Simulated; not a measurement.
# Sn4Ti4Pt4, r2SCAN: a self-consistent calculation at fixed positions

Program: an electronic-structure code (development build), plane waves with its own PAW datasets. The cell is disordered. It was generated, and needn't be a real material.

## Input

Lengths are in Å, energies in eV and positions fractional. Keys for the starting density, mixing and convergence are left out.

```yaml
crystal:
  lattice:
    - [6.286018, -1.045744, -0.13758]
    - [-0.593692, 5.979225, 0.403569]
    - [-0.765085, 0.337334, 7.206557]
  atoms:
    - { symbol: Sn, position: [0.319539, 0.914677, 0.356021] }
    - { symbol: Sn, position: [0.702012, 0.244059, 0.397555] }
    - { symbol: Sn, position: [0.600209, 0.572063, 0.064793] }
    - { symbol: Sn, position: [0.859779, 0.944207, 0.843079] }
    - { symbol: Ti, position: [0.240141, 0.371922, 0.789716] }
    - { symbol: Ti, position: [0.219852, 0.759709, 0.996905] }
    - { symbol: Ti, position: [0.30178, 0.378928, 0.382512] }
    - { symbol: Ti, position: [0.938562, 0.282543, 0.09388] }
    - { symbol: Pt, position: [0.903158, 0.895793, 0.398138] }
    - { symbol: Pt, position: [0.805713, 0.412084, 0.728049] }
    - { symbol: Pt, position: [0.450457, 0.049532, 0.709554] }
    - { symbol: Pt, position: [0.569275, 0.70276, 0.602083] }
kpoints:
  mp_grid: { grid: [3, 3, 3], shift: [0.0, 0.5, 0.0] }
magnetization:
  spin_polarized: false
scf:
  occupations: { method: fermi_dirac }
  lower_state_search: "off"
hamiltonian:
  pseudopotentials: { kind: paw }
  xc: r2scan
basis:
  ecutwfc: 500
```

## Result

- Free energy: -84317.8455 eV per cell, -7026.4871 eV per atom (its zero depends on the PAW datasets)
- Energy extrapolated to zero smearing: -84317.6339 eV per cell
- Valence electrons: 176
- k-points at the start of the run: 14
- Spin: not polarised

Electrons near each atom are the smooth valence density's integral over a sphere (radii in Å: Sn 1.40, Ti 1.40, Pt 1.40). The spheres may overlap, only waves up to 11 Å⁻¹ are summed, and the values aren't ionic charges.

| Atom | Electrons |
|---|---|
| Sn 1 | 12.46 |
| Sn 2 | 12.42 |
| Sn 3 | 12.24 |
| Sn 4 | 12.36 |
| Ti 5 | 10.60 |
| Ti 6 | 10.60 |
| Ti 7 | 10.64 |
| Ti 8 | 10.69 |
| Pt 9 | 16.89 |
| Pt 10 | 17.02 |
| Pt 11 | 17.04 |
| Pt 12 | 17.20 |

Long-wave Fourier components of the smooth valence density, as the integral over the cell of the density times exp(-iG·r), in electrons:

| h k l | d, Å | Re | Im |
|---|---|---|---|
| 0 0 1 | 7.160 | -17.6 | 17.7 |
| 1 0 0 | 6.118 | -12.8 | 16.1 |
| 0 1 0 | 5.788 | 4.47 | 0.74 |
| 1 0 -1 | 4.914 | 25.4 | 4.89 |
| 1 -1 0 | 4.851 | 1.94 | 4.22 |
| 0 1 1 | 4.719 | -12.4 | -3.70 |
| 1 0 1 | 4.427 | 7.62 | -16.6 |
| 1 -1 -1 | 4.355 | -3.23 | 10.4 |
| 0 1 -1 | 4.311 | -16.4 | 4.42 |
| 1 1 0 | 3.762 | 9.53 | -13.1 |
| 1 -1 1 | 3.746 | -4.58 | -0.12 |
| 0 0 2 | 3.580 | -7.91 | 15.1 |
| 1 1 -1 | 3.337 | 3.24 | 14.5 |
| 1 1 1 | 3.324 | 14.8 | -28.1 |

This state isn't known to be the ground state.
